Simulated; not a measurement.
# CsO10Ba2Nb3, PBE: a self-consistent calculation at fixed positions

Program: an electronic-structure code (development build), plane waves with its own PAW datasets. The cell is a slab in vacuum. It was generated, and needn't be a real material.

## Input

Lengths are in Å, energies in eV and positions fractional. Keys for the starting density, mixing and convergence are left out.

```yaml
crystal:
  lattice:
    - [5.546112, 0.0, 0.0]
    - [2.590104, 16.578208, 0.0]
    - [0.0, 0.0, 19.64406519]
  atoms:
    - { symbol: Cs, position: [0.821552, 0.517009, 0.51717665] }
    - { symbol: O, position: [0.265962, 0.613, 0.50514356] }
    - { symbol: O, position: [0.347977, 0.428785, 0.52998895] }
    - { symbol: O, position: [0.438881, 0.758789, 0.55508224] }
    - { symbol: O, position: [0.939086, 0.75481, 0.55214172] }
    - { symbol: O, position: [0.177057, 0.278666, 0.48027746] }
    - { symbol: O, position: [0.669644, 0.281409, 0.48055968] }
    - { symbol: Ba, position: [0.639828, 0.866201, 0.47557084] }
    - { symbol: Ba, position: [0.979876, 0.17382, 0.56729934] }
    - { symbol: Nb, position: [0.205111, 0.723454, 0.48990606] }
    - { symbol: Nb, position: [0.408101, 0.321192, 0.54898583] }
    - { symbol: O, position: [0.120966, 0.884656, 0.46710366] }
    - { symbol: O, position: [0.999112, 0.126802, 0.43270066] }
    - { symbol: O, position: [0.299744, 0.019937, 0.52182114] }
    - { symbol: O, position: [0.807188, 0.020658, 0.51900546] }
    - { symbol: Nb, position: [0.065751, 0.005343, 0.44699802] }
kpoints:
  mp_grid: { grid: [4, 1, 1], shift: [0.5, 0.0, 0.0] }
magnetization:
  spin_polarized: false
scf:
  occupations: { method: fermi_dirac, width: 0.1057 }
  lower_state_search: "off"
hamiltonian:
  pseudopotentials: { kind: paw }
  xc: pbe
efield:
  axis: 3
  dipole_correction: true
basis:
  ecutwfc: 420
```

## Result

- Free energy: -36900.2485 eV per cell, -2306.2655 eV per atom (its zero depends on the PAW datasets)
- Energy extrapolated to zero smearing: -36900.1230 eV per cell
- Valence electrons: 128
- k-points at the start of the run: 2
- Spin: not polarised

Electrons near each atom are the smooth valence density's integral over a sphere (radii in Å: Cs 1.40, O 0.95, Ba 1.40, Nb 1.40). The spheres may overlap, only waves up to 11 Å⁻¹ are summed, and the values aren't ionic charges.

| Atom | Electrons |
|---|---|
| Cs 1 | 6.67 |
| O 2 | 5.60 |
| O 3 | 5.61 |
| O 4 | 5.49 |
| O 5 | 5.52 |
| O 6 | 5.41 |
| O 7 | 5.43 |
| Ba 8 | 7.33 |
| Ba 9 | 7.30 |
| Nb 10 | 11.80 |
| Nb 11 | 11.69 |
| O 12 | 5.57 |
| O 13 | 5.47 |
| O 14 | 5.49 |
| O 15 | 5.49 |
| Nb 16 | 11.54 |

Long-wave Fourier components of the smooth valence density, as its integral over the cell times exp(-iG·r), in electrons:

| h k l | d, Å | Re | Im |
|---|---|---|---|
| 0 0 1 | 19.644 | -122 | 3.98 |
| 0 1 0 | 16.578 | 16.1 | -0.17 |
| 0 1 1 | 12.669 | -12.8 | -8.06 |
| 0 1 -1 | 12.669 | -16.4 | 6.60 |
| 0 0 2 | 9.822 | 106 | -6.95 |
| 0 1 2 | 8.450 | 7.75 | 16.4 |
| 0 1 -2 | 8.450 | 13.6 | -10.4 |
| 0 2 0 | 8.289 | -11.2 | 5.40 |
| 0 2 1 | 7.637 | 9.81 | -12.2 |
| 0 2 -1 | 7.637 | 10.8 | 0.80 |
| 0 0 3 | 6.548 | -83.9 | 8.36 |
| 0 2 2 | 6.335 | -7.06 | 17.4 |
| 0 2 -2 | 6.335 | -8.90 | -4.77 |
| 0 1 3 | 6.090 | -2.16 | -22.9 |

This state isn't known to be the ground state.
